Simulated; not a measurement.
# Sm4As4Te4, PBE: a self-consistent calculation at fixed positions

Program: an electronic-structure code (development build), plane waves with its own PAW datasets. The cell is strained, with displaced atoms. It was generated, and needn't be a real material.

## Input

Lengths are in Å, energies in eV and positions fractional. Keys for the starting density, mixing and convergence are left out.

```yaml
crystal:
  lattice:
    - [7.418755, 0.018611, 0.026986]
    - [0.009973, 3.979772, 0.001034]
    - [0.035392, 0.002531, 9.753194]
  atoms:
    - { symbol: Sm, position: [0.2438, 0.189193, 0.358561] }
    - { symbol: Sm, position: [0.288441, 0.775804, 0.838798] }
    - { symbol: Sm, position: [0.73024, 0.232814, 0.157909] }
    - { symbol: Sm, position: [0.758806, 0.765127, 0.656062] }
    - { symbol: As, position: [0.088622, 0.271862, 0.029512] }
    - { symbol: As, position: [0.384493, 0.766301, 0.537912] }
    - { symbol: As, position: [0.600787, 0.234534, 0.453346] }
    - { symbol: As, position: [0.898905, 0.756389, 0.969034] }
    - { symbol: Te, position: [0.075566, 0.252197, 0.638437] }
    - { symbol: Te, position: [0.420629, 0.744055, 0.147294] }
    - { symbol: Te, position: [0.598668, 0.253837, 0.862788] }
    - { symbol: Te, position: [0.889286, 0.750076, 0.351595] }
kpoints:
  mp_grid: { grid: [3, 5, 2], shift: [0.5, 0.5, 0.0] }
magnetization:
  spin_polarized: false
scf:
  occupations: { method: fermi_dirac }
  lower_state_search: "off"
hamiltonian:
  pseudopotentials: { kind: paw }
  xc: pbe
basis:
  ecutwfc: 420
```

## Result

- Free energy: -80316.9662 eV per cell, -6693.0805 eV per atom (its zero depends on the PAW datasets)
- Energy extrapolated to zero smearing: -80315.4473 eV per cell
- Valence electrons: 188
- k-points at the start of the run: 16
- Spin: not polarised

Electrons near each atom are the smooth valence density's integral over a sphere (radii in Å: Sm 1.40, As 1.40, Te 1.40). The spheres may overlap, only waves up to 11 Å⁻¹ are summed, and the values aren't ionic charges.

| Atom | Electrons |
|---|---|
| Sm 1 | 13.85 |
| Sm 2 | 13.75 |
| Sm 3 | 13.86 |
| Sm 4 | 13.78 |
| As 5 | 14.09 |
| As 6 | 14.15 |
| As 7 | 14.09 |
| As 8 | 14.12 |
| Te 9 | 14.25 |
| Te 10 | 14.24 |
| Te 11 | 14.28 |
| Te 12 | 14.24 |

Long-wave Fourier components of the smooth valence density, as its integral over the cell times exp(-iG·r), in electrons:

| h k l | d, Å | Re | Im |
|---|---|---|---|
| 0 0 1 | 9.753 | -0.98 | -0.85 |
| 1 0 0 | 7.418 | -2.95 | 4.34 |
| 1 0 1 | 5.925 | 12.5 | 4.98 |
| 1 0 -1 | 5.884 | 6.97 | 1.64 |
| 0 0 2 | 4.877 | 16.4 | 1.77 |
| 1 0 2 | 4.089 | 7.53 | -6.68 |
| 1 0 -2 | 4.061 | -0.09 | 0.79 |
| 0 1 0 | 3.980 | 8.42 | 0.71 |
| 2 0 0 | 3.709 | -8.68 | 4.48 |
| 0 1 1 | 3.685 | -14.0 | -1.36 |
| 0 1 -1 | 3.684 | 3.82 | 1.38 |
| 1 1 0 | 3.514 | -1.24 | -4.91 |
| 1 -1 0 | 3.500 | -3.80 | 0.47 |
| 2 0 1 | 3.475 | 18.8 | -0.42 |

This state isn't known to be the ground state.
